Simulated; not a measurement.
# K2H7Si2, PBEsol: a self-consistent calculation at fixed positions

Program: an electronic-structure code (development build), plane waves with its own PAW datasets. The cell is a crystal's, with a point defect. It was generated, and needn't be a real material.

## Input

Lengths are in Å, energies in eV and positions fractional. Keys for the starting density, mixing and convergence are left out.

```yaml
crystal:
  lattice:
    - [4.960207, 0.00474, 0.029038]
    - [0.00474, 4.92032, 0.025933]
    - [0.040738, 0.036382, 6.959978]
  atoms:
    - { symbol: K, position: [0.753597, 0.251122, 0.246844] }
    - { symbol: K, position: [0.248239, 0.757102, 0.75158] }
    - { symbol: H, position: [0.253676, 0.527657, 0.147983] }
    - { symbol: H, position: [0.969923, 0.243001, 0.629534] }
    - { symbol: H, position: [0.25226, 0.954352, 0.144417] }
    - { symbol: H, position: [0.54147, 0.251232, 0.634336] }
    - { symbol: H, position: [0.749521, 0.456704, 0.855074] }
    - { symbol: H, position: [0.457841, 0.749545, 0.364997] }
    - { symbol: H, position: [0.738438, 0.041877, 0.856189] }
    - { symbol: Si, position: [0.755533, 0.241545, 0.747536] }
    - { symbol: Si, position: [0.251602, 0.745147, 0.247587] }
kpoints:
  mp_grid: { grid: [4, 4, 3], shift: [0.0, 0.0, 0.5] }
magnetization:
  spin_polarized: false
scf:
  occupations: { method: fermi_dirac, width: 0.0873 }
  lower_state_search: "off"
hamiltonian:
  pseudopotentials: { kind: paw }
  xc: pbesol
basis:
  ecutwfc: 420
```

## Result

- Free energy: -4379.7242 eV per cell, -398.1567 eV per atom (its zero depends on the PAW datasets)
- Energy extrapolated to zero smearing: -4379.6797 eV per cell
- Valence electrons: 33
- k-points at the start of the run: 26
- Spin: not polarised

Electrons near each atom are the smooth valence density's integral over a sphere (radii in Å: K 1.40, H 0.66, Si 1.40). The spheres may overlap, only waves up to 11 Å⁻¹ are summed, and the values aren't ionic charges.

| Atom | Electrons |
|---|---|
| K 1 | 7.83 |
| K 2 | 7.83 |
| H 3 | 0.84 |
| H 4 | 0.81 |
| H 5 | 0.86 |
| H 6 | 0.81 |
| H 7 | 0.83 |
| H 8 | 0.81 |
| H 9 | 0.88 |
| Si 10 | 4.89 |
| Si 11 | 4.50 |

Long-wave Fourier components of the smooth valence density, as its integral over the cell times exp(-iG·r), in electrons:

| h k l | d, Å | Re | Im |
|---|---|---|---|
| 0 0 1 | 6.959 | 0.60 | 0.49 |
| 1 0 0 | 4.960 | -0.55 | 0.06 |
| 0 1 0 | 4.920 | 0.32 | -0.75 |
| 1 0 1 | 4.062 | 5.78 | 0.40 |
| 0 1 1 | 4.037 | -5.84 | 0.96 |
| 1 0 -1 | 4.017 | -5.21 | -0.61 |
| 0 1 -1 | 3.998 | 5.81 | -0.12 |
| 1 1 0 | 3.496 | 15.8 | -0.98 |
| 1 -1 0 | 3.490 | -15.8 | 0.71 |
| 0 0 2 | 3.480 | -15.4 | -0.88 |
| 1 1 1 | 3.144 | -0.32 | 0.50 |
| 1 -1 1 | 3.121 | 0.59 | -0.54 |
| 1 -1 -1 | 3.119 | -1.15 | -0.24 |
| 1 1 -1 | 3.105 | 0.67 | 0.25 |

This state isn't known to be the ground state.
